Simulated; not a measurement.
# F4Al2Rb2, r2SCAN: a self-consistent calculation at fixed positions

Program: an electronic-structure code (development build), plane waves with its own PAW datasets. The cell is a known structure type with other elements put in, then strained and with its atoms displaced. It was generated, and needn't be a real material.

## Input

Lengths are in Å, energies in eV and positions fractional. Keys for the starting density, mixing and convergence are left out.

```yaml
crystal:
  lattice:
    - [0.075702, 4.023059, 4.113707]
    - [4.143292, 0.037715, 4.151695]
    - [4.07334, 3.991095, 0.107667]
  atoms:
    - { symbol: F, position: [0.136725, 0.120154, 0.128486] }
    - { symbol: F, position: [0.655442, 0.119699, 0.134988] }
    - { symbol: F, position: [0.119881, 0.106611, 0.6393] }
    - { symbol: F, position: [0.13732, 0.620047, 0.111201] }
    - { symbol: Al, position: [0.990967, 0.996883, 0.005477] }
    - { symbol: Al, position: [0.264214, 0.249661, 0.237082] }
    - { symbol: Rb, position: [0.525663, 0.473748, 0.491895] }
    - { symbol: Rb, position: [0.755798, 0.721641, 0.754242] }
kpoints:
  mp_grid: { grid: [4, 4, 4], shift: [0.5, 0.5, 0.0] }
magnetization:
  spin_polarized: false
scf:
  occupations: { method: fermi_dirac }
  lower_state_search: "off"
hamiltonian:
  pseudopotentials: { kind: paw }
  xc: r2scan
basis:
  ecutwfc: 500
```

## Result

- Free energy: -10874.7911 eV per cell, -1359.3489 eV per atom (its zero depends on the PAW datasets)
- Energy extrapolated to zero smearing: -10874.7525 eV per cell
- Valence electrons: 52
- k-points at the start of the run: 32
- Spin: not polarised

Electrons near each atom are the smooth valence density's integral over a sphere (radii in Å: F 0.96, Al 1.40, Rb 1.40). The spheres may overlap, only waves up to 11 Å⁻¹ are summed, and the values aren't ionic charges.

| Atom | Electrons |
|---|---|
| F 1 | 6.83 |
| F 2 | 6.91 |
| F 3 | 6.86 |
| F 4 | 6.85 |
| Al 5 | 5.17 |
| Al 6 | 3.96 |
| Rb 7 | 7.56 |
| Rb 8 | 7.56 |

Long-wave Fourier components of the smooth valence density, as its integral over the cell times exp(-iG·r), in electrons:

| h k l | d, Å | Re | Im |
|---|---|---|---|
| 1 1 1 | 4.755 | 4.89 | 3.47 |
| 0 1 0 | 4.696 | 3.68 | -4.46 |
| 1 0 0 | 4.640 | 4.57 | -2.78 |
| 0 0 1 | 4.591 | 4.75 | -4.03 |
| 1 1 0 | 4.077 | 1.86 | -0.57 |
| 0 1 1 | 4.069 | -0.95 | 0.18 |
| 1 0 1 | 3.988 | 1.27 | -0.43 |
| 1 2 1 | 2.933 | 8.31 | 1.80 |
| 2 1 1 | 2.876 | 8.93 | 3.02 |
| 1 1 2 | 2.849 | 7.96 | 0.63 |
| 1 -1 0 | 2.846 | 8.18 | -1.30 |
| 1 0 -1 | 2.830 | 8.11 | -1.94 |
| 0 1 -1 | 2.826 | 8.15 | 1.18 |
| 2 2 1 | 2.489 | -8.08 | 11.8 |

This state isn't known to be the ground state.
